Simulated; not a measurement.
# Ga2CaAl2, HSE06: a self-consistent calculation at fixed positions

Program: an electronic-structure code (development build), plane waves with its own PAW datasets. The cell matches entry 8104451 of the Crystallography Open Database, at 1.037 times its volume per atom.

## Input

Lengths are in Å, energies in eV and positions fractional. Keys for the starting density, mixing and convergence are left out.

```yaml
crystal:
  lattice:
    - [0.0, 4.330342, 0.0]
    - [4.330342, 0.0, 0.0]
    - [2.165171, 2.165171, -5.574885]
  atoms:
    - { symbol: Ga, position: [0.38767, 0.38767, 0.22466] }
    - { symbol: Ga, position: [0.61233, 0.61233, 0.77534] }
    - { symbol: Ca, position: [0.0, 0.0, 0.0] }
    - { symbol: Al, position: [0.75, 0.25, 0.5] }
    - { symbol: Al, position: [0.25, 0.75, 0.5] }
kpoints:
  mp_grid: { grid: [3, 3, 2], shift: [0, 0, 0] }
magnetization:
  spin_polarized: false
scf:
  occupations: { method: cold, width: 0.0198 }
hamiltonian:
  pseudopotentials: { kind: paw }
  xc: hse06
basis:
  ecutwfc: 420
```

## Result

The hybrid ran on the mesh above. Its free energy and density were then corrected to a 5×5×3 mesh, by adding the change that a PBE run showed between the two meshes.

- Free energy: -10461.9790 eV per cell, -2092.3958 eV per atom (its zero depends on the PAW datasets)
- Valence electrons: 42
- k-points at the start of the run: 8
- Spin: not polarised

Electrons near each atom are the smooth valence density's integral over a sphere (radii in Å: Ga 1.40, Ca 1.40, Al 1.40). The spheres may overlap, only waves up to 11 Å⁻¹ are summed, and the values aren't ionic charges.

| Atom | Electrons |
|---|---|
| Ga 1 | 12.21 |
| Ga 2 | 12.21 |
| Ca 3 | 8.31 |
| Al 4 | 2.02 |
| Al 5 | 2.02 |

Long-wave Fourier components of the smooth valence density, as its integral over the cell times exp(-iG·r), in electrons:

| h k l | d, Å | Re | Im |
|---|---|---|---|
| 0 0 1 | 5.575 | 7.94 | 0.00 |
| 0 1 0 | 4.037 | -9.11 | 0.00 |
| 0 1 1 | 4.037 | -9.10 | 0.00 |
| 1 0 0 | 4.037 | -9.11 | 0.00 |
| 1 0 1 | 4.037 | -9.10 | 0.00 |
| 1 1 1 | 3.062 | 22.8 | 0.00 |
| 1 -1 0 | 3.062 | 23.0 | 0.00 |
| 0 1 2 | 2.820 | 14.5 | 0.00 |
| 0 1 -1 | 2.820 | 14.4 | 0.00 |
| 1 0 2 | 2.820 | 14.5 | 0.00 |
| 1 0 -1 | 2.820 | 14.4 | 0.00 |
| 0 0 2 | 2.787 | -10.8 | 0.00 |
| 1 1 0 | 2.684 | 8.19 | 0.00 |
| 1 1 2 | 2.684 | 8.16 | 0.00 |

This state isn't known to be the ground state.
